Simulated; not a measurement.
# Ca4Zn4Sn4Ni, PBE: a self-consistent calculation at fixed positions

Program: an electronic-structure code (development build), plane waves with its own PAW datasets. The cell is a crystal's, with a point defect. It was generated, and needn't be a real material.

## Input

Lengths are in Å, energies in eV and positions fractional. Keys for the starting density, mixing and convergence are left out.

```yaml
crystal:
  lattice:
    - [6.972631, 4.082915, 0.013002]
    - [-2.269952, 3.988936, 0.003893]
    - [4.628755, 0.058665, 7.652169]
  atoms:
    - { symbol: Ca, position: [0.367187, 0.647927, 0.24829] }
    - { symbol: Ca, position: [0.871838, 0.118422, 0.254068] }
    - { symbol: Ca, position: [0.15402, 0.854651, 0.717537] }
    - { symbol: Ca, position: [0.630953, 0.360646, 0.751248] }
    - { symbol: Zn, position: [0.143928, 0.504705, 0.071445] }
    - { symbol: Zn, position: [0.642262, 0.084715, 0.062277] }
    - { symbol: Zn, position: [0.082441, 0.229347, 0.527238] }
    - { symbol: Zn, position: [0.553153, 0.763008, 0.566324] }
    - { symbol: Sn, position: [0.421485, 0.229472, 0.467406] }
    - { symbol: Sn, position: [0.943318, 0.741514, 0.461222] }
    - { symbol: Sn, position: [0.353569, 0.96901, 0.982938] }
    - { symbol: Sn, position: [0.829166, 0.523613, 0.967342] }
    - { symbol: Ni, position: [0.261541, 0.361958, 0.780602] }
kpoints:
  mp_grid: { grid: [3, 4, 3], shift: [0.5, 0.5, 0.5] }
magnetization:
  spin_polarized: false
scf:
  occupations: { method: fermi_dirac }
  lower_state_search: "off"
hamiltonian:
  pseudopotentials: { kind: paw }
  xc: pbe
basis:
  ecutwfc: 420
```

## Result

- Free energy: -50484.1878 eV per cell, -3883.3991 eV per atom (its zero depends on the PAW datasets)
- Energy extrapolated to zero smearing: -50484.1443 eV per cell
- Valence electrons: 162
- k-points at the start of the run: 18
- Spin: not polarised

Electrons near each atom are the smooth valence density's integral over a sphere (radii in Å: Ca 1.40, Zn 1.40, Sn 1.40, Ni 1.38). The spheres may overlap, only waves up to 11 Å⁻¹ are summed, and the values aren't ionic charges.

| Atom | Electrons |
|---|---|
| Ca 1 | 8.56 |
| Ca 2 | 8.47 |
| Ca 3 | 8.67 |
| Ca 4 | 8.53 |
| Zn 5 | 11.43 |
| Zn 6 | 11.31 |
| Zn 7 | 11.33 |
| Zn 8 | 11.19 |
| Sn 9 | 12.52 |
| Sn 10 | 12.38 |
| Sn 11 | 12.36 |
| Sn 12 | 12.35 |
| Ni 13 | 17.79 |

Long-wave Fourier components of the smooth valence density, as its integral over the cell times exp(-iG·r), in electrons:

| h k l | d, Å | Re | Im |
|---|---|---|---|
| 0 0 1 | 7.648 | 0.90 | 12.3 |
| 1 0 1 | 7.153 | 10.9 | -2.88 |
| 1 0 0 | 7.135 | -3.89 | -20.5 |
| 0 1 0 | 4.398 | -7.97 | -11.9 |
| 0 1 -1 | 4.394 | -15.2 | 7.35 |
| 1 0 2 | 4.318 | 3.35 | 15.4 |
| 1 0 -1 | 4.306 | -17.0 | 7.06 |
| 2 0 1 | 4.040 | -17.7 | -14.2 |
| 1 1 0 | 4.012 | -18.6 | 10.4 |
| 1 -1 1 | 3.969 | -20.5 | 14.7 |
| 0 0 2 | 3.824 | 23.8 | -6.52 |
| 2 0 2 | 3.577 | -7.14 | -2.95 |
| 2 0 0 | 3.567 | -5.80 | 1.76 |
| 1 1 1 | 3.557 | 3.97 | -7.43 |

This state isn't known to be the ground state.
